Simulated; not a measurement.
# Y2Cl2Mo2O8, r2SCAN: a self-consistent calculation at fixed positions

Program: an electronic-structure code (development build), plane waves with its own PAW datasets. The cell is disordered. It was generated, and needn't be a real material.

## Input

Lengths are in Å, energies in eV and positions fractional. Keys for the starting density, mixing and convergence are left out.

```yaml
crystal:
  lattice:
    - [6.803904, -0.435732, -0.930557]
    - [-1.19609, 6.273894, 0.205179]
    - [1.385429, -1.17665, 6.21918]
  atoms:
    - { symbol: "Y", position: [0.125684, 0.21104, 0.77683] }
    - { symbol: "Y", position: [0.749749, 0.618066, 0.703042] }
    - { symbol: Cl, position: [0.59369, 0.919154, 0.094276] }
    - { symbol: Cl, position: [0.922703, 0.066087, 0.2828] }
    - { symbol: Mo, position: [0.808771, 0.436316, 0.164402] }
    - { symbol: Mo, position: [0.208214, 0.808829, 0.348527] }
    - { symbol: O, position: [0.507564, 0.188489, 0.362621] }
    - { symbol: O, position: [0.376454, 0.893696, 0.838035] }
    - { symbol: O, position: [0.568031, 0.73354, 0.367675] }
    - { symbol: O, position: [0.171206, 0.377911, 0.262479] }
    - { symbol: O, position: [0.094653, 0.786975, 0.963961] }
    - { symbol: O, position: [0.432276, 0.442843, 0.083205] }
    - { symbol: O, position: [0.334278, 0.118274, 0.108458] }
    - { symbol: O, position: [0.367429, 0.495129, 0.497802] }
kpoints:
  mp_grid: { grid: [3, 3, 3], shift: [0.5, 0.0, 0.0] }
magnetization:
  spin_polarized: false
scf:
  occupations: { method: fermi_dirac }
  lower_state_search: "off"
hamiltonian:
  pseudopotentials: { kind: paw }
  xc: r2scan
basis:
  ecutwfc: 500
```

## Result

- Free energy: -24335.2970 eV per cell, -1738.2355 eV per atom (its zero depends on the PAW datasets)
- Energy extrapolated to zero smearing: -24335.0241 eV per cell
- Valence electrons: 112
- k-points at the start of the run: 14
- Spin: not polarised

Electrons near each atom are the smooth valence density's integral over a sphere (radii in Å: Y 1.40, Cl 1.28, Mo 1.40, O 0.95). The spheres may overlap, only waves up to 11 Å⁻¹ are summed, and the values aren't ionic charges.

| Atom | Electrons |
|---|---|
| Y 1 | 8.43 |
| Y 2 | 8.45 |
| Cl 3 | 6.07 |
| Cl 4 | 6.10 |
| Mo 5 | 11.91 |
| Mo 6 | 11.80 |
| O 7 | 5.30 |
| O 8 | 5.25 |
| O 9 | 5.30 |
| O 10 | 5.27 |
| O 11 | 5.31 |
| O 12 | 5.27 |
| O 13 | 5.23 |
| O 14 | 5.28 |

Long-wave Fourier components of the smooth valence density, as its integral over the cell times exp(-iG·r), in electrons:

| h k l | d, Å | Re | Im |
|---|---|---|---|
| 1 0 0 | 6.652 | -5.34 | -12.6 |
| 0 0 1 | 6.357 | 6.05 | -26.7 |
| 0 1 0 | 6.094 | -3.88 | 4.00 |
| 1 -1 0 | 5.149 | 1.35 | -8.83 |
| 0 1 -1 | 4.829 | 8.79 | -6.71 |
| 1 0 1 | 4.711 | 2.34 | 6.55 |
| 1 0 -1 | 4.489 | 3.51 | -2.35 |
| 1 -1 1 | 4.412 | -5.10 | 3.65 |
| 0 1 1 | 4.067 | -0.80 | -3.43 |
| 1 1 0 | 4.038 | -1.05 | -14.5 |
| 1 -1 -1 | 3.688 | -4.69 | -17.4 |
| 1 1 -1 | 3.545 | -13.9 | 3.12 |
| 2 0 0 | 3.326 | -7.71 | -0.08 |
| 1 1 1 | 3.287 | 0.69 | -11.4 |

This state isn't known to be the ground state.
